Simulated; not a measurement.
# Tl6I2As2, PBE with spin-orbit coupling: a self-consistent calculation at fixed positions

Program: an electronic-structure code (development build), plane waves with its own PAW datasets. The cell is a known structure type with other elements put in, then strained and with its atoms displaced. It was generated, and needn't be a real material.

## Input

Lengths are in Å, energies in eV and positions fractional. Keys for the starting density, mixing and convergence are left out.

```yaml
crystal:
  lattice:
    - [3.759586, 6.503881, -0.091362]
    - [-3.594596, 6.408624, -0.228532]
    - [0.122068, -0.164357, 6.393294]
  atoms:
    - { symbol: Tl, position: [0.165757, 0.137029, 0.252756] }
    - { symbol: Tl, position: [0.831264, 0.352791, 0.771365] }
    - { symbol: Tl, position: [0.666592, 0.177193, 0.252078] }
    - { symbol: Tl, position: [0.828652, 0.848892, 0.748715] }
    - { symbol: Tl, position: [0.148958, 0.67054, 0.223091] }
    - { symbol: Tl, position: [0.281628, 0.83885, 0.7255] }
    - { symbol: I, position: [0.671346, 0.677151, 0.231073] }
    - { symbol: I, position: [0.345781, 0.360424, 0.709369] }
    - { symbol: As, position: [0.984919, 0.990909, 0.992714] }
    - { symbol: As, position: [0.973039, 0.032229, 0.498017] }
kpoints:
  mp_grid: { grid: [3, 3, 3], shift: [0.5, 0.5, 0.0] }
magnetization:
  noncollinear: true
  spin_orbit: true
scf:
  occupations: { method: fermi_dirac, width: 0.0128 }
hamiltonian:
  pseudopotentials: { kind: paw_fr }
  xc: pbe
basis:
  ecutwfc: 420
```

## Result

- Free energy: -93621.0635 eV per cell, -9362.1063 eV per atom (its zero depends on the PAW datasets)
- Energy extrapolated to zero smearing: -93621.0616 eV per cell
- Valence electrons: 142
- k-points at the start of the run: 14
- Spin: spinor wavefunctions, with every site's spin moment under 0.01 μB

Electrons near each atom are the smooth valence density's integral over a sphere (radii in Å: Tl 1.40, I 1.40, As 1.40). The spheres may overlap, only waves up to 11 Å⁻¹ are summed, and the values aren't ionic charges.

| Atom | Electrons |
|---|---|
| Tl 1 | 11.38 |
| Tl 2 | 11.33 |
| Tl 3 | 11.38 |
| Tl 4 | 11.40 |
| Tl 5 | 11.34 |
| Tl 6 | 11.44 |
| I 7 | 15.05 |
| I 8 | 15.06 |
| As 9 | 14.52 |
| As 10 | 14.47 |

Long-wave Fourier components of the smooth valence density, as its integral over the cell times exp(-iG·r), in electrons:

| h k l | d, Å | Re | Im |
|---|---|---|---|
| 1 0 0 | 6.460 | 26.3 | 4.07 |
| 1 1 0 | 6.448 | 29.0 | 4.78 |
| 0 0 1 | 6.384 | -0.80 | -0.01 |
| 0 1 0 | 6.311 | 22.9 | 0.92 |
| 1 1 -1 | 4.657 | 9.13 | -5.89 |
| 0 1 -1 | 4.625 | -6.63 | 9.58 |
| 1 0 1 | 4.560 | 10.1 | 5.50 |
| 1 0 -1 | 4.522 | -4.01 | 3.39 |
| 1 1 1 | 4.425 | -8.95 | 3.87 |
| 0 1 1 | 4.363 | 4.83 | 3.38 |
| 2 1 0 | 3.755 | 30.5 | -5.79 |
| 1 -1 0 | 3.674 | 29.5 | -0.09 |
| 1 2 0 | 3.667 | 28.7 | -6.31 |
| 2 1 -1 | 3.273 | -5.20 | 1.70 |

This state isn't known to be the ground state.
